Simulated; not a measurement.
# Zn2W2O8, r2SCAN: a self-consistent calculation at fixed positions

Program: an electronic-structure code (development build), plane waves with its own PAW datasets. The cell is strained, with displaced atoms. It was generated, and needn't be a real material.

## Input

Lengths are in Å, energies in eV and positions fractional. Keys for the starting density, mixing and convergence are left out.

```yaml
crystal:
  lattice:
    - [4.8009793, -0.04173643, 0.07303161]
    - [-0.05087231, 5.87634242, 0.0654973]
    - [0.02102715, 0.05689389, 5.08906898]
  atoms:
    - { symbol: Zn, position: [0.50517635, 0.68266953, 0.24264398] }
    - { symbol: Zn, position: [0.50584026, 0.30453581, 0.74111855] }
    - { symbol: W, position: [0.01286151, 0.19880079, 0.25041118] }
    - { symbol: W, position: [0.99663415, 0.8332308, 0.73804802] }
    - { symbol: O, position: [0.22604941, 0.37800765, 0.39833737] }
    - { symbol: O, position: [0.78428551, 0.35592564, 0.11149793] }
    - { symbol: O, position: [0.76341027, 0.63630793, 0.58761555] }
    - { symbol: O, position: [0.2509082, 0.64722072, 0.91136383] }
    - { symbol: O, position: [0.20561874, 0.8837702, 0.49883146] }
    - { symbol: O, position: [0.82777778, 0.886786, 0.03139237] }
    - { symbol: O, position: [0.79508924, 0.08156307, 0.52748588] }
    - { symbol: O, position: [0.21680058, 0.10159003, 0.97272691] }
kpoints:
  mp_grid: { grid: [4, 3, 4], shift: [0.0, 0.5, 0.0] }
magnetization:
  spin_polarized: false
scf:
  occupations: { method: gaussian, width: 0.041 }
  lower_state_search: "off"
hamiltonian:
  pseudopotentials: { kind: paw }
  xc: r2scan
total_charge: -1
basis:
  ecutwfc: 500
```

## Result

- Free energy: -31982.7282 eV per cell, -2665.2273 eV per atom (its zero depends on the PAW datasets)
- Energy extrapolated to zero smearing: -31982.7267 eV per cell
- Valence electrons: 101
- k-points at the start of the run: 26
- Spin: not polarised

Electrons near each atom are the smooth valence density's integral over a sphere (radii in Å: Zn 1.40, W 1.40, O 0.95). The spheres may overlap, only waves up to 11 Å⁻¹ are summed, and the values aren't ionic charges.

| Atom | Electrons |
|---|---|
| Zn 1 | 11.02 |
| Zn 2 | 11.00 |
| W 3 | 15.00 |
| W 4 | 15.10 |
| O 5 | 5.97 |
| O 6 | 6.03 |
| O 7 | 5.81 |
| O 8 | 5.76 |
| O 9 | 6.16 |
| O 10 | 5.96 |
| O 11 | 5.89 |
| O 12 | 5.88 |

Long-wave Fourier components of the smooth valence density, as its integral over the cell times exp(-iG·r), in electrons:

| h k l | d, Å | Re | Im |
|---|---|---|---|
| 0 1 0 | 5.875 | 4.57 | 0.61 |
| 0 0 1 | 5.087 | -1.17 | -0.17 |
| 1 0 0 | 4.800 | 9.55 | -0.54 |
| 0 1 1 | 3.889 | -6.17 | 3.45 |
| 0 1 -1 | 3.803 | 6.19 | -4.10 |
| 1 -1 0 | 3.749 | 17.8 | 0.32 |
| 1 1 0 | 3.685 | 16.9 | -0.28 |
| 1 0 1 | 3.526 | 0.03 | -2.34 |
| 1 0 -1 | 3.458 | -0.37 | -0.26 |
| 1 1 1 | 3.027 | -27.5 | 0.46 |
| 1 -1 1 | 3.020 | 28.8 | 0.47 |
| 1 -1 -1 | 3.017 | -30.3 | 0.16 |
| 1 1 -1 | 2.944 | 29.0 | -4.26 |
| 0 2 0 | 2.937 | -19.2 | 1.71 |

This state isn't known to be the ground state.
